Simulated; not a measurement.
# Ba2WNiO6, LDA: a self-consistent calculation at fixed positions

Program: an electronic-structure code (development build), plane waves with its own PAW datasets. The cell is a slab in vacuum. It was generated, and needn't be a real material.

## Input

Lengths are in Å, energies in eV and positions fractional. Keys for the starting density, mixing and convergence are left out.

```yaml
crystal:
  lattice:
    - [5.745124, 0.0, 0.0]
    - [2.713942, -5.034913, 0.0]
    - [0.0, 0.0, 20.77504879]
  atoms:
    - { symbol: Ba, position: [0.276104, 0.339984, 0.42413867] }
    - { symbol: Ba, position: [0.950553, 0.939015, 0.52745685] }
    - { symbol: W, position: [0.313172, 0.298333, 0.59085535] }
    - { symbol: Ni, position: [0.627258, 0.628874, 0.47627407] }
    - { symbol: O, position: [0.43726, 0.459441, 0.52887715] }
    - { symbol: O, position: [0.294785, 0.797247, 0.40914465] }
    - { symbol: O, position: [0.81094, 0.79192, 0.42933617] }
    - { symbol: O, position: [0.006059, 0.441182, 0.52853966] }
    - { symbol: O, position: [0.826058, 0.278704, 0.4232718] }
    - { symbol: O, position: [0.46473, 0.975773, 0.53096812] }
kpoints:
  mp_grid: { grid: [4, 4, 1], shift: [0.0, 0.5, 0.0] }
magnetization:
  spin_polarized: false
scf:
  occupations: { method: fermi_dirac, width: 0.041 }
  lower_state_search: "off"
hamiltonian:
  pseudopotentials: { kind: paw }
  xc: lda
efield:
  axis: 3
  dipole_correction: true
basis:
  ecutwfc: 420
```

## Result

- Free energy: -30786.1846 eV per cell, -3078.6185 eV per atom (its zero depends on the PAW datasets)
- Energy extrapolated to zero smearing: -30786.1477 eV per cell
- Valence electrons: 88
- k-points at the start of the run: 8
- Spin: not polarised

Electrons near each atom are the smooth valence density's integral over a sphere (radii in Å: Ba 1.40, W 1.40, Ni 1.38, O 0.95). The spheres may overlap, only waves up to 11 Å⁻¹ are summed, and the values aren't ionic charges.

| Atom | Electrons |
|---|---|
| Ba 1 | 7.38 |
| Ba 2 | 7.42 |
| W 3 | 12.44 |
| Ni 4 | 17.59 |
| O 5 | 5.62 |
| O 6 | 5.32 |
| O 7 | 5.43 |
| O 8 | 5.55 |
| O 9 | 5.35 |
| O 10 | 5.53 |

Long-wave Fourier components of the smooth valence density, as its integral over the cell times exp(-iG·r), in electrons:

| h k l | d, Å | Re | Im |
|---|---|---|---|
| 0 0 1 | 20.775 | -80.8 | -3.39 |
| 0 0 2 | 10.387 | 61.7 | 6.14 |
| 0 0 3 | 6.925 | -37.3 | -7.44 |
| 0 0 4 | 5.194 | 14.7 | 6.59 |
| 1 0 0 | 5.057 | -11.9 | -1.47 |
| 0 1 0 | 5.035 | -14.5 | 1.10 |
| 1 1 0 | 4.922 | -9.80 | -4.33 |
| 1 0 1 | 4.914 | 17.3 | -1.83 |
| 1 0 -1 | 4.914 | 5.24 | 0.73 |
| 0 1 1 | 4.893 | 21.1 | -1.95 |
| 0 1 -1 | 4.893 | 6.42 | -3.05 |
| 1 1 1 | 4.789 | 2.25 | 0.28 |
| 1 1 -1 | 4.789 | 15.1 | 10.3 |
| 1 0 2 | 4.547 | -20.2 | 7.36 |

This state isn't known to be the ground state.
